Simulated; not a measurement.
# Tl2Zr, PBE: a self-consistent calculation at fixed positions

Program: an electronic-structure code (development build), plane waves with its own PAW datasets. The cell is a known structure type with other elements put in, then strained and with its atoms displaced. It was generated, and needn't be a real material.

## Input

Lengths are in Å, energies in eV and positions fractional. Keys for the starting density, mixing and convergence are left out.

```yaml
crystal:
  lattice:
    - [-2.409941, 2.400883, 3.062728]
    - [2.410178, -2.408413, 3.068809]
    - [2.406805, 2.405276, -3.068624]
  atoms:
    - { symbol: Tl, position: [0.759606, 0.267159, 0.522729] }
    - { symbol: Tl, position: [0.249287, 0.742787, 0.498616] }
    - { symbol: Zr, position: [0.003577, 0.998845, 0.001415] }
kpoints:
  mp_grid: { grid: [5, 5, 5], shift: [0.0, 0.0, 0.0] }
magnetization:
  spin_polarized: false
scf:
  occupations: { method: fermi_dirac }
  lower_state_search: "off"
hamiltonian:
  pseudopotentials: { kind: paw }
  xc: pbe
basis:
  ecutwfc: 420
```

## Result

- Free energy: -27070.3766 eV per cell, -9023.4589 eV per atom (its zero depends on the PAW datasets)
- Energy extrapolated to zero smearing: -27070.3475 eV per cell
- Valence electrons: 38
- k-points at the start of the run: 63
- Spin: not polarised

Electrons near each atom are the smooth valence density's integral over a sphere (radii in Å: Tl 1.40, Zr 1.40). The spheres may overlap, only waves up to 11 Å⁻¹ are summed, and the values aren't ionic charges.

| Atom | Electrons |
|---|---|
| Tl 1 | 11.56 |
| Tl 2 | 11.56 |
| Zr 3 | 10.21 |

Long-wave Fourier components of the smooth valence density, as its integral over the cell times exp(-iG·r), in electrons:

| h k l | d, Å | Re | Im |
|---|---|---|---|
| 0 1 0 | 3.788 | 6.11 | 0.10 |
| 1 0 -1 | 3.788 | 8.15 | -0.08 |
| 0 1 -1 | 3.787 | 7.42 | 0.12 |
| 1 0 0 | 3.778 | 7.95 | -0.18 |
| 1 -1 0 | 3.405 | -8.86 | -0.26 |
| 0 0 1 | 3.400 | -8.78 | 0.99 |
| 1 1 -1 | 3.066 | -8.03 | -0.15 |
| 1 -1 -1 | 2.409 | 14.6 | 0.64 |
| 1 -1 1 | 2.403 | 14.6 | -0.83 |
| 0 2 -1 | 2.280 | 13.5 | 0.14 |
| 1 1 -2 | 2.279 | 13.5 | 0.73 |
| 2 0 -1 | 2.276 | 13.6 | -0.04 |
| 1 1 0 | 2.275 | 13.4 | -0.62 |
| 1 -2 0 | 2.033 | 4.18 | -0.09 |

This state isn't known to be the ground state.
